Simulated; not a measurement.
# Si4Al4Nd2, PBE: a self-consistent calculation at fixed positions

Program: an electronic-structure code (development build), plane waves with its own PAW datasets. The cell is a known structure type with other elements put in, at an estimated volume. It was generated, and needn't be a real material.

## Input

Lengths are in Å, energies in eV and positions fractional. Keys for the starting density, mixing and convergence are left out.

```yaml
crystal:
  lattice:
    - [2.09095706, 3.62164186, 6.69262981]
    - [-2.09095706, 3.62164186, 0.0]
    - [2.09095706, 3.62164186, -6.69262981]
  atoms:
    - { symbol: Si, position: [0.299375, 0.3334, 0.033925], spin: 0.0 }
    - { symbol: Si, position: [0.799375, 0.3334, 0.533925], spin: 0.0 }
    - { symbol: Si, position: [0.200625, 0.6666, 0.466075], spin: 0.0 }
    - { symbol: Si, position: [0.700625, 0.6666, 0.966075], spin: 0.0 }
    - { symbol: Al, position: [0.4878, 0.3334, 0.8455], spin: 0.0 }
    - { symbol: Al, position: [0.9878, 0.3334, 0.3455], spin: 0.0 }
    - { symbol: Al, position: [0.0122, 0.6666, 0.6545], spin: 0.0 }
    - { symbol: Al, position: [0.5122, 0.6666, 0.1545], spin: 0.0 }
    - { symbol: Nd, position: [0.0, 0.0, 0.0], spin: 3.0 }
    - { symbol: Nd, position: [0.5, 0.0, 0.5], spin: 3.0 }
kpoints:
  mp_grid: { grid: [3, 5, 3], shift: [0.0, 0.0, 0.0] }
magnetization:
  spin_polarized: true
scf:
  occupations: { method: cold, width: 0.1954 }
hamiltonian:
  pseudopotentials: { kind: paw }
  xc: pbe
basis:
  ecutwfc: 420
```

## Result

- Free energy: -19359.0467 eV per cell, -1935.9047 eV per atom (its zero depends on the PAW datasets)
- Energy extrapolated to zero smearing: -19359.0389 eV per cell
- Valence electrons: 56
- k-points at the start of the run: 23
- Spin: collinear
- Total spin moment of the cell: about 6.8 μB

Electrons near each atom are the smooth valence density's integral over a sphere (radii in Å: Si 1.40, Al 1.40, Nd 1.40). The spheres may overlap, only waves up to 11 Å⁻¹ are summed, and the values aren't ionic charges. The spin moments are the program's own, from other spheres that don't overlap.

| Atom | Electrons | Spin moment, μB |
|---|---|---|
| Si 1 | 3.56 | -0.02 |
| Si 2 | 3.56 | -0.02 |
| Si 3 | 3.56 | -0.02 |
| Si 4 | 3.56 | -0.02 |
| Al 5 | 2.22 | 0.00 |
| Al 6 | 2.22 | 0.00 |
| Al 7 | 2.22 | 0.00 |
| Al 8 | 2.22 | 0.00 |
| Nd 9 | 11.61 | 3.23 |
| Nd 10 | 11.61 | 3.23 |

Long-wave Fourier components of the smooth valence density, as its integral over the cell times exp(-iG·r), in electrons:

| h k l | d, Å | Re | Im |
|---|---|---|---|
| 1 0 -1 | 6.693 | 16.8 | 0.00 |
| 0 1 0 | 3.622 | 10.8 | 0.00 |
| 1 0 1 | 3.622 | 10.8 | 0.00 |
| 1 1 1 | 3.622 | 10.8 | 0.00 |
| 2 0 -2 | 3.346 | 8.46 | 0.00 |
| 1 1 -1 | 3.185 | 12.3 | 0.00 |
| 1 -1 -1 | 3.185 | 18.0 | 0.00 |
| 0 0 2 | 3.185 | 18.0 | 0.00 |
| 2 0 0 | 3.185 | 12.3 | 0.00 |
| 0 1 2 | 3.185 | 12.3 | 0.00 |
| 2 1 0 | 3.185 | 18.0 | 0.00 |
| 2 1 -2 | 2.458 | 10.9 | 0.00 |
| 2 -1 -2 | 2.458 | 10.8 | 0.00 |
| 3 0 -1 | 2.458 | 10.9 | 0.00 |

This state isn't known to be the ground state. An open f shell has many self-consistent states, and a run often ends in a higher one.
